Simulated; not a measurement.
# Pd4Se8, a composed functional: a self-consistent calculation at fixed positions

Program: an electronic-structure code (development build), plane waves with its own PAW datasets. The cell matches entry 4310736 of the Crystallography Open Database, at 0.992 times its volume per atom.

## Input

Lengths are in Å, energies in eV and positions fractional. Keys for the starting density, mixing and convergence are left out.

```yaml
crystal:
  lattice:
    - [5.72934734, 0.0, 0.0]
    - [0.0, 5.85119955, 0.0]
    - [0.0, 0.0, 7.67270064]
  atoms:
    - { symbol: Pd, position: [0.0, 0.0, 0.0] }
    - { symbol: Pd, position: [0.5, 0.0, 0.5] }
    - { symbol: Pd, position: [0.5, 0.5, 0.0] }
    - { symbol: Pd, position: [0.0, 0.5, 0.5] }
    - { symbol: Se, position: [0.11125, 0.11799, 0.40573] }
    - { symbol: Se, position: [0.38875, 0.88201, 0.90573] }
    - { symbol: Se, position: [0.61125, 0.38201, 0.59427] }
    - { symbol: Se, position: [0.88875, 0.61799, 0.09427] }
    - { symbol: Se, position: [0.88875, 0.88201, 0.59427] }
    - { symbol: Se, position: [0.61125, 0.11799, 0.09427] }
    - { symbol: Se, position: [0.38875, 0.61799, 0.40573] }
    - { symbol: Se, position: [0.11125, 0.38201, 0.90573] }
kpoints:
  mp_grid: { grid: [3, 3, 3], shift: [0.0, 0.5, 0.5] }
magnetization:
  spin_polarized: false
scf:
  occupations: { method: fermi_dirac, width: 0.0188 }
  lower_state_search: "off"
hamiltonian:
  pseudopotentials: { kind: paw }
  xc: { exchange: pbe, correlation: vwn5 }
basis:
  ecutwfc: 420
```

## Result

- Free energy: -72164.6598 eV per cell, -6013.7217 eV per atom (its zero depends on the PAW datasets)
- Energy extrapolated to zero smearing: -72164.6598 eV per cell
- Valence electrons: 200
- k-points at the start of the run: 8
- Spin: not polarised

Electrons near each atom are the smooth valence density's integral over a sphere (radii in Å: Pd 1.40, Se 1.40). The spheres may overlap, only waves up to 11 Å⁻¹ are summed, and the values aren't ionic charges.

| Atom | Electrons |
|---|---|
| Pd 1 | 17.49 |
| Pd 2 | 17.49 |
| Pd 3 | 17.49 |
| Pd 4 | 17.49 |
| Se 5 | 15.16 |
| Se 6 | 15.16 |
| Se 7 | 15.16 |
| Se 8 | 15.16 |
| Se 9 | 15.16 |
| Se 10 | 15.16 |
| Se 11 | 15.16 |
| Se 12 | 15.16 |

Long-wave Fourier components of the smooth valence density, as its integral over the cell times exp(-iG·r), in electrons:

| h k l | d, Å | Re | Im |
|---|---|---|---|
| 0 0 2 | 3.836 | 91.7 | 0.00 |
| 1 1 1 | 3.612 | 7.85 | 0.00 |
| 1 1 -1 | 3.612 | 7.85 | 0.00 |
| 1 -1 1 | 3.612 | 7.85 | 0.00 |
| 1 -1 -1 | 3.612 | 7.85 | 0.00 |
| 1 0 2 | 3.188 | 53.5 | 0.00 |
| 1 0 -2 | 3.188 | -53.5 | 0.00 |
| 0 2 0 | 2.926 | 53.6 | 0.00 |
| 2 0 0 | 2.865 | 59.8 | 0.00 |
| 1 1 2 | 2.799 | 39.7 | 0.00 |
| 1 1 -2 | 2.799 | -39.7 | 0.00 |
| 1 -1 2 | 2.799 | -39.7 | 0.00 |
| 1 -1 -2 | 2.799 | 39.7 | 0.00 |
| 0 2 1 | 2.734 | -45.5 | 0.00 |

This state isn't known to be the ground state.
